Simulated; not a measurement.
# O3ZrCe, r2SCAN: a self-consistent calculation at fixed positions

Program: an electronic-structure code (development build), plane waves with its own PAW datasets. The cell is a known structure type with other elements put in, at an estimated volume. It was generated, and needn't be a real material.

## Input

Lengths are in Å, energies in eV and positions fractional. Keys for the starting density, mixing and convergence are left out.

```yaml
crystal:
  lattice:
    - [3.930321, 0.0, 0.0]
    - [0.0, 3.930321, 0.0]
    - [0.0, 0.0, 3.930321]
  atoms:
    - { symbol: O, position: [0.5, 0.5, 0.0] }
    - { symbol: O, position: [0.0, 0.5, 0.5] }
    - { symbol: O, position: [0.5, 0.0, 0.5] }
    - { symbol: Zr, position: [0.5, 0.5, 0.5] }
    - { symbol: Ce, position: [0.0, 0.0, 0.0] }
kpoints:
  mp_grid: { grid: [5, 5, 5], shift: [0.5, 0.5, 0.5] }
magnetization:
  spin_polarized: false
scf:
  occupations: { method: fermi_dirac }
  lower_state_search: standard
hamiltonian:
  pseudopotentials: { kind: paw }
  xc: r2scan
basis:
  ecutwfc: 500
```

## Result

- Free energy: -12497.7396 eV per cell, -2499.5479 eV per atom (its zero depends on the PAW datasets)
- Energy extrapolated to zero smearing: -12497.6031 eV per cell
- Valence electrons: 42
- k-points at the start of the run: 10
- Spin: not polarised

Electrons near each atom are the smooth valence density's integral over a sphere (radii in Å: O 0.95, Zr 1.40, Ce 1.40). The spheres may overlap, only waves up to 11 Å⁻¹ are summed, and the values aren't ionic charges.

| Atom | Electrons |
|---|---|
| O 1 | 5.89 |
| O 2 | 5.89 |
| O 3 | 5.89 |
| Zr 4 | 11.49 |
| Ce 5 | 9.34 |

Long-wave Fourier components of the smooth valence density, as its integral over the cell times exp(-iG·r), in electrons:

| h k l | d, Å | Re | Im |
|---|---|---|---|
| 0 0 1 | 3.930 | -6.23 | 0.00 |
| 0 1 0 | 3.930 | -6.23 | 0.00 |
| 1 0 0 | 3.930 | -6.23 | 0.00 |
| 0 1 1 | 2.779 | 5.21 | 0.00 |
| 0 1 -1 | 2.779 | 5.21 | 0.00 |
| 1 0 1 | 2.779 | 5.21 | 0.00 |
| 1 0 -1 | 2.779 | 5.21 | 0.00 |
| 1 1 0 | 2.779 | 5.21 | 0.00 |
| 1 -1 0 | 2.779 | 5.21 | 0.00 |
| 1 1 1 | 2.269 | 9.30 | 0.00 |
| 1 1 -1 | 2.269 | 9.30 | 0.00 |
| 1 -1 1 | 2.269 | 9.30 | 0.00 |
| 1 -1 -1 | 2.269 | 9.30 | 0.00 |
| 0 0 2 | 1.965 | 13.6 | 0.00 |

This state isn't known to be the ground state.
